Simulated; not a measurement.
# ScB12, a composed functional: a self-consistent calculation at fixed positions

Program: an electronic-structure code (development build), plane waves with its own PAW datasets. The cell is disordered. It was generated, and needn't be a real material.

## Input

Lengths are in Å, energies in eV and positions fractional. Keys for the starting density, mixing and convergence are left out.

```yaml
crystal:
  lattice:
    - [5.308413, 0.118837, 0.006994]
    - [0.720978, 4.939091, 0.162347]
    - [-0.162544, 0.027108, 4.010136]
  atoms:
    - { symbol: Sc, position: [0.294691, 0.551879, 0.882152] }
    - { symbol: B, position: [0.873927, 0.826183, 0.907319] }
    - { symbol: B, position: [0.117795, 0.058082, 0.997159] }
    - { symbol: B, position: [0.118725, 0.864032, 0.412077] }
    - { symbol: B, position: [0.830877, 0.690962, 0.448777] }
    - { symbol: B, position: [0.669782, 0.417193, 0.265212] }
    - { symbol: B, position: [0.46679, 0.737487, 0.37966] }
    - { symbol: B, position: [0.376345, 0.276083, 0.402514] }
    - { symbol: B, position: [0.472181, 0.069311, 0.038493] }
    - { symbol: B, position: [0.796686, 0.049525, 0.261409] }
    - { symbol: B, position: [0.602259, 0.991775, 0.624712] }
    - { symbol: B, position: [2.1e-05, 0.211711, 0.568082] }
    - { symbol: B, position: [0.851079, 0.456387, 0.877847] }
kpoints:
  mp_grid: { grid: [4, 4, 5], shift: [0.0, 0.0, 0.5] }
magnetization:
  spin_polarized: false
scf:
  occupations: { method: fermi_dirac }
  lower_state_search: "off"
hamiltonian:
  pseudopotentials: { kind: paw }
  xc: { exchange: { slater: 0.29, rpw86: 0.71 }, correlation: pbesol }
basis:
  ecutwfc: 420
```

## Result

- Free energy: -3988.2392 eV per cell, -306.7876 eV per atom (its zero depends on the PAW datasets)
- Energy extrapolated to zero smearing: -3988.1789 eV per cell
- Valence electrons: 47
- k-points at the start of the run: 42
- Spin: not polarised

Electrons near each atom are the smooth valence density's integral over a sphere (radii in Å: Sc 1.40, B 1.15). The spheres may overlap, only waves up to 11 Å⁻¹ are summed, and the values aren't ionic charges.

| Atom | Electrons |
|---|---|
| Sc 1 | 9.93 |
| B 2 | 3.08 |
| B 3 | 2.95 |
| B 4 | 3.11 |
| B 5 | 3.11 |
| B 6 | 3.14 |
| B 7 | 3.09 |
| B 8 | 2.91 |
| B 9 | 3.02 |
| B 10 | 3.40 |
| B 11 | 3.23 |
| B 12 | 2.92 |
| B 13 | 2.90 |

Long-wave Fourier components of the smooth valence density, as its integral over the cell times exp(-iG·r), in electrons:

| h k l | d, Å | Re | Im |
|---|---|---|---|
| 1 0 0 | 5.230 | -1.19 | -3.11 |
| 0 1 0 | 4.920 | -2.19 | 2.40 |
| 0 0 1 | 4.007 | 2.71 | 1.58 |
| 1 1 0 | 3.928 | 3.19 | 5.19 |
| 1 -1 0 | 3.316 | 1.18 | 4.31 |
| 1 0 -1 | 3.253 | -4.43 | -5.63 |
| 0 1 1 | 3.171 | -5.35 | -3.71 |
| 1 0 1 | 3.114 | 3.65 | -3.08 |
| 0 1 -1 | 3.047 | -2.41 | 4.44 |
| 1 1 -1 | 2.808 | 4.89 | 3.65 |
| 1 1 1 | 2.803 | -0.74 | 2.87 |
| 1 -1 -1 | 2.628 | 3.96 | 3.38 |
| 2 0 0 | 2.615 | -3.57 | 4.39 |
| 2 1 0 | 2.489 | 4.43 | -6.08 |

This state isn't known to be the ground state.
